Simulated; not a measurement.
# S8Dy4Cu4, r2SCAN: a self-consistent calculation at fixed positions

Program: an electronic-structure code (development build), plane waves with its own PAW datasets. The cell is strained, with displaced atoms. It was generated, and needn't be a real material.

## Input

Lengths are in Å, energies in eV and positions fractional. Keys for the starting density, mixing and convergence are left out.

```yaml
crystal:
  lattice:
    - [13.505732, 0.043191, -0.052291]
    - [0.012803, 4.070001, 0.001321]
    - [-0.024439, 0.002083, 6.506385]
  atoms:
    - { symbol: S, position: [0.301021, 0.215699, 0.267348] }
    - { symbol: S, position: [0.20032, 0.759927, 0.748855] }
    - { symbol: S, position: [0.792134, 0.177668, 0.247099] }
    - { symbol: S, position: [0.702167, 0.789912, 0.764144] }
    - { symbol: S, position: [0.444283, 0.288735, 0.80321] }
    - { symbol: S, position: [0.050843, 0.760254, 0.271666] }
    - { symbol: S, position: [0.964276, 0.213209, 0.715638] }
    - { symbol: S, position: [0.530824, 0.704329, 0.247865] }
    - { symbol: Dy, position: [0.156714, 0.161966, 0.489798] }
    - { symbol: Dy, position: [0.355789, 0.745422, 0.024414] }
    - { symbol: Dy, position: [0.620496, 0.275419, 0.998347] }
    - { symbol: Dy, position: [0.844199, 0.769641, 0.520162] }
    - { symbol: Cu, position: [0.449087, 0.318492, 0.433256] }
    - { symbol: Cu, position: [0.040132, 0.752595, 0.907525] }
    - { symbol: Cu, position: [0.941308, 0.262044, 0.152492] }
    - { symbol: Cu, position: [0.549022, 0.778025, 0.643692] }
kpoints:
  mp_grid: { grid: [2, 5, 3], shift: [0.5, 0.0, 0.5] }
magnetization:
  spin_polarized: false
scf:
  occupations: { method: fermi_dirac }
  lower_state_search: standard
hamiltonian:
  pseudopotentials: { kind: paw }
  xc: r2scan
basis:
  ecutwfc: 500
```

## Result

- Free energy: -76246.9240 eV per cell, -4765.4328 eV per atom (its zero depends on the PAW datasets)
- Energy extrapolated to zero smearing: -76246.3931 eV per cell
- Valence electrons: 204
- k-points at the start of the run: 15
- Spin: not polarised

Electrons near each atom are the smooth valence density's integral over a sphere (radii in Å: S 1.32, Dy 1.40, Cu 1.40). The spheres may overlap, only waves up to 11 Å⁻¹ are summed, and the values aren't ionic charges.

| Atom | Electrons |
|---|---|
| S 1 | 5.58 |
| S 2 | 5.48 |
| S 3 | 5.51 |
| S 4 | 5.52 |
| S 5 | 5.44 |
| S 6 | 5.36 |
| S 7 | 5.31 |
| S 8 | 5.43 |
| Dy 9 | 17.94 |
| Dy 10 | 17.85 |
| Dy 11 | 17.81 |
| Dy 12 | 17.80 |
| Cu 13 | 18.53 |
| Cu 14 | 18.34 |
| Cu 15 | 18.40 |
| Cu 16 | 18.44 |

Long-wave Fourier components of the smooth valence density, as the integral over the cell of the density times exp(-iG·r), in electrons:

| h k l | d, Å | Re | Im |
|---|---|---|---|
| 1 0 0 | 13.505 | -4.70 | -1.43 |
| 2 0 0 | 6.753 | 41.2 | 3.60 |
| 0 0 1 | 6.506 | -2.29 | 0.17 |
| 1 0 -1 | 5.879 | 7.74 | 8.24 |
| 1 0 1 | 5.844 | 0.45 | -6.64 |
| 2 0 -1 | 4.703 | -18.6 | -6.59 |
| 2 0 1 | 4.668 | 34.1 | -0.59 |
| 3 0 0 | 4.502 | -5.97 | 6.10 |
| 0 1 0 | 4.070 | 4.99 | 3.97 |
| 1 1 0 | 3.904 | 12.4 | 0.27 |
| 1 -1 0 | 3.890 | 13.8 | -4.32 |
| 3 0 -1 | 3.715 | 76.0 | 10.8 |
| 3 0 1 | 3.689 | 76.1 | 1.93 |
| 2 1 0 | 3.496 | -12.2 | -10.4 |

This state isn't known to be the ground state. Spin polarisation was switched off, and a magnetic state may lie much lower.
